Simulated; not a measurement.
# SbMgCu, r2SCAN: a self-consistent calculation at fixed positions

Program: an electronic-structure code (development build), plane waves with its own PAW datasets. The cell is strained, with displaced atoms. It was generated, and needn't be a real material.

## Input

Lengths are in Å, energies in eV and positions fractional. Keys for the starting density, mixing and convergence are left out.

```yaml
crystal:
  lattice:
    - [0.019033, 3.211526, 3.152944]
    - [2.950656, 0.135335, 3.036643]
    - [3.079474, 3.224043, 0.006517]
  atoms:
    - { symbol: Sb, position: [0.99802, 0.004928, 0.958263] }
    - { symbol: Mg, position: [0.498274, 0.476257, 0.517771] }
    - { symbol: Cu, position: [0.250485, 0.237078, 0.271943] }
kpoints:
  mp_grid: { grid: [5, 5, 5], shift: [0.5, 0.5, 0.0] }
magnetization:
  spin_polarized: false
scf:
  occupations: { method: methfessel_paxton, width: 0.0269 }
  lower_state_search: "off"
hamiltonian:
  pseudopotentials: { kind: paw }
  xc: r2scan
basis:
  ecutwfc: 500
```

## Result

- Free energy: -15057.5864 eV per cell, -5019.1955 eV per atom (its zero depends on the PAW datasets)
- Energy extrapolated to zero smearing: -15057.5864 eV per cell
- Valence electrons: 44
- k-points at the start of the run: 63
- Spin: not polarised

Electrons near each atom are the smooth valence density's integral over a sphere (radii in Å: Sb 1.40, Mg 1.40, Cu 1.40). The spheres may overlap, only waves up to 11 Å⁻¹ are summed, and the values aren't ionic charges.

| Atom | Electrons |
|---|---|
| Sb 1 | 13.31 |
| Mg 2 | 8.97 |
| Cu 3 | 18.79 |

Long-wave Fourier components of the smooth valence density, as the integral over the cell of the density times exp(-iG·r), in electrons:

| h k l | d, Å | Re | Im |
|---|---|---|---|
| 1 1 1 | 3.614 | 3.27 | 17.8 |
| 0 0 1 | 3.611 | 0.16 | -12.1 |
| 1 0 0 | 3.587 | 2.56 | -15.7 |
| 0 1 0 | 3.411 | 3.71 | -16.8 |
| 1 0 1 | 3.145 | 1.32 | 3.88 |
| 1 1 0 | 3.088 | 1.42 | -0.19 |
| 0 1 1 | 3.001 | 1.13 | 3.12 |
| 2 1 1 | 2.250 | 25.0 | 1.26 |
| 1 1 2 | 2.227 | 23.9 | 0.34 |
| 1 0 -1 | 2.194 | 24.3 | 0.80 |
| 0 1 -1 | 2.160 | 23.6 | 2.35 |
| 1 -1 0 | 2.120 | 23.9 | -1.55 |
| 1 2 1 | 2.113 | 23.7 | 2.72 |
| 2 1 2 | 1.927 | -3.02 | -7.71 |

This state isn't known to be the ground state.
